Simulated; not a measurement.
# Ho2Cd2Ge2, a composed functional +U: a self-consistent calculation at fixed positions

Program: an electronic-structure code (development build), plane waves with its own PAW datasets. The cell is a known structure type with other elements put in, then strained and with its atoms displaced. It was generated, and needn't be a real material.

## Input

Lengths are in Å, energies in eV and positions fractional. Keys for the starting density, mixing and convergence are left out.

```yaml
crystal:
  lattice:
    - [2.277422, 3.951988, -0.006762]
    - [-2.311954, 3.971925, -0.003805]
    - [-0.004631, -0.009554, 7.191617]
  atoms:
    - { symbol: Ho, position: [0.987026, 0.013656, 0.997432] }
    - { symbol: Ho, position: [0.989719, 0.013167, 0.504431] }
    - { symbol: Cd, position: [0.337176, 0.318485, 0.679364] }
    - { symbol: Cd, position: [0.660328, 0.662, 0.187203] }
    - { symbol: Ge, position: [0.334813, 0.332891, 0.278755] }
    - { symbol: Ge, position: [0.661875, 0.68285, 0.786455] }
kpoints:
  mp_grid: { grid: [5, 5, 3], shift: [0.0, 0.0, 0.5] }
magnetization:
  spin_polarized: false
scf:
  occupations: { method: fermi_dirac, width: 0.0148 }
hamiltonian:
  pseudopotentials: { kind: paw }
  xc: { exchange: { b88: 0.62, rpbe: 0.38 }, correlation: pbe }
  hubbard:
    projectors: all-electron-ortho-atomic
    sites: [{ species: Cd, l: d, u_eff: 9.61 }]
basis:
  ecutwfc: 420
```

## Result

- Free energy: -47828.3311 eV per cell, -7971.3885 eV per atom (its zero depends on the PAW datasets)
- Energy extrapolated to zero smearing: -47828.2988 eV per cell
- Valence electrons: 110
- k-points at the start of the run: 38
- Spin: not polarised

Electrons near each atom are the smooth valence density's integral over a sphere (radii in Å: Ho 1.40, Cd 1.40, Ge 1.40). The spheres may overlap, only waves up to 11 Å⁻¹ are summed, and the values aren't ionic charges.

| Atom | Electrons |
|---|---|
| Ho 1 | 19.02 |
| Ho 2 | 19.03 |
| Cd 3 | 18.98 |
| Cd 4 | 18.98 |
| Ge 5 | 12.97 |
| Ge 6 | 12.98 |

Eigenvalues of the Hubbard occupation matrices (for one spin):

- Cd 3 4d: 0.99 0.99 1.00 1.00 1.00
- Cd 4 4d: 0.99 0.99 1.00 1.00 1.00

Long-wave Fourier components of the smooth valence density, as the integral over the cell of the density times exp(-iG·r), in electrons:

| h k l | d, Å | Re | Im |
|---|---|---|---|
| 0 0 1 | 7.192 | -0.21 | 0.35 |
| 0 1 0 | 3.986 | 6.85 | -3.11 |
| 1 1 0 | 3.962 | 4.42 | -0.98 |
| 1 0 0 | 3.956 | 3.66 | 2.09 |
| 0 0 2 | 3.596 | -9.30 | -14.2 |
| 0 1 -1 | 3.487 | -5.81 | 11.2 |
| 0 1 1 | 3.486 | 5.05 | 17.6 |
| 1 1 -1 | 3.474 | 6.44 | -12.3 |
| 1 0 -1 | 3.470 | -5.24 | 13.2 |
| 1 1 1 | 3.466 | -5.14 | -15.2 |
| 1 0 1 | 3.463 | 5.16 | 15.0 |
| 0 1 -2 | 2.670 | 42.3 | -7.57 |
| 0 1 2 | 2.670 | 38.0 | 2.60 |
| 1 1 -2 | 2.666 | 41.2 | -4.64 |

This state isn't known to be the ground state. Spin polarisation was switched off, and a magnetic state may lie much lower.
